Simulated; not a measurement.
# Tb4Pd4Si4, a composed functional: a self-consistent calculation at fixed positions

Program: an electronic-structure code (development build), plane waves with its own PAW datasets. The cell is a crystal's, with a point defect. It was generated, and needn't be a real material.

## Input

Lengths are in Å, energies in eV and positions fractional. Keys for the starting density, mixing and convergence are left out.

```yaml
crystal:
  lattice:
    - [6.851583, -0.103267, 0.092938]
    - [-0.060891, 4.049883, -0.043482]
    - [0.107013, -0.08491, 8.138618]
  atoms:
    - { symbol: Tb, position: [0.027374, 0.30255, 0.171247] }
    - { symbol: Tb, position: [0.468353, 0.782502, 0.690093] }
    - { symbol: Tb, position: [0.505988, 0.281752, 0.277846] }
    - { symbol: Pd, position: [0.94826, 0.742419, 0.82987] }
    - { symbol: Si, position: [0.783094, 0.24238, 0.634444] }
    - { symbol: Si, position: [0.734372, 0.765206, 0.134165] }
    - { symbol: Si, position: [0.253159, 0.285498, 0.864436] }
    - { symbol: Si, position: [0.233654, 0.758283, 0.378323] }
    - { symbol: Pd, position: [0.145492, 0.243103, 0.581955] }
    - { symbol: Pd, position: [0.33454, 0.759117, 0.052818] }
    - { symbol: Pd, position: [0.6441, 0.247208, 0.937835] }
    - { symbol: Tb, position: [0.86047, 0.727091, 0.432743] }
kpoints:
  mp_grid: { grid: [3, 5, 3], shift: [0.5, 0.5, 0.5] }
magnetization:
  spin_polarized: false
scf:
  occupations: { method: fermi_dirac }
  lower_state_search: "off"
hamiltonian:
  pseudopotentials: { kind: paw }
  xc:
    exchange: { pbe: { weight: 1.0, kappa: 0.484, mu: 0.1994 } }
    correlation: pbesol
basis:
  ecutwfc: 420
```

## Result

- Free energy: -70031.0768 eV per cell, -5835.9231 eV per atom (its zero depends on the PAW datasets)
- Energy extrapolated to zero smearing: -70029.5459 eV per cell
- Valence electrons: 164
- k-points at the start of the run: 23
- Spin: not polarised

Electrons near each atom are the smooth valence density's integral over a sphere (radii in Å: Tb 1.40, Pd 1.40, Si 1.40). The spheres may overlap, only waves up to 11 Å⁻¹ are summed, and the values aren't ionic charges.

| Atom | Electrons |
|---|---|
| Tb 1 | 17.04 |
| Tb 2 | 16.96 |
| Tb 3 | 17.06 |
| Pd 4 | 17.09 |
| Si 5 | 3.47 |
| Si 6 | 3.49 |
| Si 7 | 3.40 |
| Si 8 | 3.49 |
| Pd 9 | 17.40 |
| Pd 10 | 17.38 |
| Pd 11 | 17.32 |
| Tb 12 | 17.31 |

Long-wave Fourier components of the smooth valence density, as the integral over the cell of the density times exp(-iG·r), in electrons:

| h k l | d, Å | Re | Im |
|---|---|---|---|
| 0 0 1 | 8.135 | 7.64 | 0.69 |
| 1 0 0 | 6.848 | 1.80 | -1.61 |
| 1 0 1 | 5.308 | -12.7 | 0.77 |
| 1 0 -1 | 5.172 | -10.6 | 0.48 |
| 0 0 2 | 4.068 | -1.95 | -5.02 |
| 0 1 0 | 4.048 | -5.62 | 0.78 |
| 0 1 -1 | 3.654 | 20.3 | -11.3 |
| 0 1 1 | 3.595 | -22.1 | 6.49 |
| 1 0 2 | 3.538 | -24.8 | 1.63 |
| 1 -1 0 | 3.531 | -4.19 | -3.94 |
| 1 0 -2 | 3.458 | 37.7 | -1.84 |
| 1 1 0 | 3.440 | -7.97 | 0.11 |
| 2 0 0 | 3.424 | 26.0 | 6.52 |
| 1 -1 1 | 3.277 | -34.7 | -1.48 |

This state isn't known to be the ground state. Spin polarisation was switched off, and a magnetic state may lie much lower.
